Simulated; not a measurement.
# Os2Al4, r2SCAN: a self-consistent calculation at fixed positions

Program: an electronic-structure code (development build), plane waves with its own PAW datasets. The cell is a known structure type with other elements put in, at an estimated volume. It was generated, and needn't be a real material.

## Input

Lengths are in Å, energies in eV and positions fractional. Keys for the starting density, mixing and convergence are left out.

```yaml
crystal:
  lattice:
    - [5.081943, 0.0, 0.0]
    - [0.0, 5.720233, 0.0]
    - [0.0, 0.0, 2.746564]
  atoms:
    - { symbol: Os, position: [0.0, 0.0, 0.0] }
    - { symbol: Os, position: [0.5, 0.5, 0.5] }
    - { symbol: Al, position: [0.1848, 0.3596, 0.0] }
    - { symbol: Al, position: [0.8152, 0.6404, 0.0] }
    - { symbol: Al, position: [0.6848, 0.1404, 0.5] }
    - { symbol: Al, position: [0.3152, 0.8596, 0.5] }
kpoints:
  mp_grid: { grid: [4, 3, 7], shift: [0.0, 0.0, 0.0] }
magnetization:
  spin_polarized: false
scf:
  occupations: { method: fermi_dirac }
  lower_state_search: "off"
hamiltonian:
  pseudopotentials: { kind: paw }
  xc: r2scan
basis:
  ecutwfc: 500
```

## Result

- Free energy: -24951.0299 eV per cell, -4158.5050 eV per atom (its zero depends on the PAW datasets)
- Energy extrapolated to zero smearing: -24950.9652 eV per cell
- Valence electrons: 44
- k-points at the start of the run: 24
- Spin: not polarised

Electrons near each atom are the smooth valence density's integral over a sphere (radii in Å: Os 1.40, Al 1.40). The spheres may overlap, only waves up to 11 Å⁻¹ are summed, and the values aren't ionic charges.

| Atom | Electrons |
|---|---|
| Os 1 | 15.93 |
| Os 2 | 15.93 |
| Al 3 | 3.19 |
| Al 4 | 3.19 |
| Al 5 | 3.19 |
| Al 6 | 3.19 |

Long-wave Fourier components of the smooth valence density, as its integral over the cell times exp(-iG·r), in electrons:

| h k l | d, Å | Re | Im |
|---|---|---|---|
| 1 1 0 | 3.799 | 21.5 | 0.00 |
| 1 -1 0 | 3.799 | 21.5 | 0.00 |
| 0 2 0 | 2.860 | 17.3 | 0.00 |
| 2 0 0 | 2.541 | 14.4 | 0.00 |
| 1 2 0 | 2.493 | 0.56 | 0.00 |
| 1 -2 0 | 2.493 | -0.56 | 0.00 |
| 0 1 1 | 2.476 | 14.4 | 0.00 |
| 0 1 -1 | 2.476 | 14.4 | 0.00 |
| 1 0 1 | 2.416 | 14.2 | 0.00 |
| 1 0 -1 | 2.416 | 14.2 | 0.00 |
| 2 1 0 | 2.322 | 0.04 | 0.00 |
| 2 -1 0 | 2.322 | -0.04 | 0.00 |
| 1 1 1 | 2.226 | 0.10 | 0.00 |
| 1 1 -1 | 2.226 | 0.10 | 0.00 |

This state isn't known to be the ground state.
